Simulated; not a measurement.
# F2, a composed functional: a self-consistent calculation at fixed positions

Program: an electronic-structure code (development build), plane waves with its own PAW datasets. The system is an isolated atom, molecule or cluster in a periodic box.

## Input

Lengths are in Å, energies in eV and positions fractional. Keys for the starting density, mixing and convergence are left out.

```yaml
crystal:
  lattice:
    - [11.708096, 0.0, 0.0]
    - [0.0, 11.708096, 0.0]
    - [0.0, 0.0, 11.708096]
  atoms:
    - { symbol: F, position: [0.5, 0.5, 0.451314937], spin: 1.0 }
    - { symbol: F, position: [0.5, 0.5, 0.548685063], spin: 1.0 }
kpoints:
  mp_grid: { grid: [1, 1, 1], shift: [0, 0, 0] }
magnetization:
  spin_polarized: true
scf:
  occupations: { method: fermi_dirac }
hamiltonian:
  pseudopotentials: { kind: paw }
  xc:
    exchange: pbe
    correlation: pbe
    exx: { coeff: 0.479, omega: 0.147 }
basis:
  ecutwfc: 420
```

## Result

- Free energy: -1608.4019 eV per cell, -804.2010 eV per atom (its zero depends on the PAW datasets)
- Valence electrons: 14
- k-points at the start of the run: 1
- Spin: collinear, with every site's spin moment under 0.01 μB

Electrons near each atom are the smooth valence density's integral over a sphere (radii in Å: F 0.96). The spheres may overlap, only waves up to 11 Å⁻¹ are summed, and the values aren't ionic charges.

| Atom | Electrons |
|---|---|
| F 1 | 7.48 |
| F 2 | 7.48 |

Long-wave Fourier components of the smooth valence density, as its integral over the cell times exp(-iG·r), in electrons:

| h k l | d, Å | Re | Im |
|---|---|---|---|
| 0 0 1 | 11.708 | -13.1 | 0.00 |
| 0 1 0 | 11.708 | -13.7 | 0.00 |
| 1 0 0 | 11.708 | -13.7 | 0.00 |
| 0 1 1 | 8.279 | 12.8 | 0.00 |
| 0 1 -1 | 8.279 | 12.8 | 0.00 |
| 1 0 1 | 8.279 | 12.8 | 0.00 |
| 1 0 -1 | 8.279 | 12.8 | 0.00 |
| 1 1 0 | 8.279 | 13.5 | 0.00 |
| 1 -1 0 | 8.279 | 13.5 | 0.00 |
| 1 1 1 | 6.760 | -12.6 | 0.00 |
| 1 1 -1 | 6.760 | -12.6 | 0.00 |
| 1 -1 1 | 6.760 | -12.6 | 0.00 |
| 1 -1 -1 | 6.760 | -12.6 | 0.00 |
| 0 0 2 | 5.854 | 10.6 | 0.00 |

This state isn't known to be the ground state.
